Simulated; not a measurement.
# Hf2, PBE: a self-consistent calculation at fixed positions

Program: an electronic-structure code (development build), plane waves with its own PAW datasets. The cell matches entry 1539053 of the Crystallography Open Database, at 1.020 times its volume per atom.

## Input

Lengths are in Å, energies in eV and positions fractional. Keys for the starting density, mixing and convergence are left out.

```yaml
crystal:
  lattice:
    - [1.625471, 2.815396, 0.0]
    - [-1.625471, 2.815396, 0.0]
    - [0.0, 0.0, 5.153196]
  atoms:
    - { symbol: Hf, position: [0.3333, 0.3334, 0.25] }
    - { symbol: Hf, position: [0.6666, 0.6667, 0.75] }
kpoints:
  mp_grid: { grid: [6, 6, 4], shift: [0.0, 0.0, 0.5] }
magnetization:
  spin_polarized: false
scf:
  occupations: { method: fermi_dirac }
  lower_state_search: "off"
hamiltonian:
  pseudopotentials: { kind: paw }
  xc: pbe
basis:
  ecutwfc: 420
```

## Result

- Free energy: -31442.6981 eV per cell, -15721.3491 eV per atom (its zero depends on the PAW datasets)
- Energy extrapolated to zero smearing: -31442.6598 eV per cell
- Valence electrons: 52
- k-points at the start of the run: 26
- Spin: not polarised

Electrons near each atom are the smooth valence density's integral over a sphere (radii in Å: Hf 1.40). The spheres may overlap, only waves up to 11 Å⁻¹ are summed, and the values aren't ionic charges.

| Atom | Electrons |
|---|---|
| Hf 1 | 23.92 |
| Hf 2 | 23.92 |

Long-wave Fourier components of the smooth valence density, as its integral over the cell times exp(-iG·r), in electrons:

| h k l | d, Å | Re | Im |
|---|---|---|---|
| 0 1 0 | 2.815 | -16.6 | 0.01 |
| 1 0 0 | 2.815 | -16.6 | -0.01 |
| 1 1 0 | 2.815 | -16.6 | 0.00 |
| 0 0 2 | 2.577 | -31.0 | 0.00 |
| 0 1 1 | 2.471 | -25.9 | 0.01 |
| 0 1 -1 | 2.471 | 25.9 | -0.01 |
| 1 0 1 | 2.471 | -25.9 | -0.01 |
| 1 0 -1 | 2.471 | 25.9 | 0.01 |
| 1 1 1 | 2.471 | 25.9 | 0.00 |
| 1 1 -1 | 2.471 | -25.9 | 0.00 |
| 0 1 2 | 1.901 | 11.5 | 0.00 |
| 0 1 -2 | 1.901 | 11.5 | 0.00 |
| 1 0 2 | 1.901 | 11.5 | 0.00 |
| 1 0 -2 | 1.901 | 11.5 | 0.00 |

This state isn't known to be the ground state.
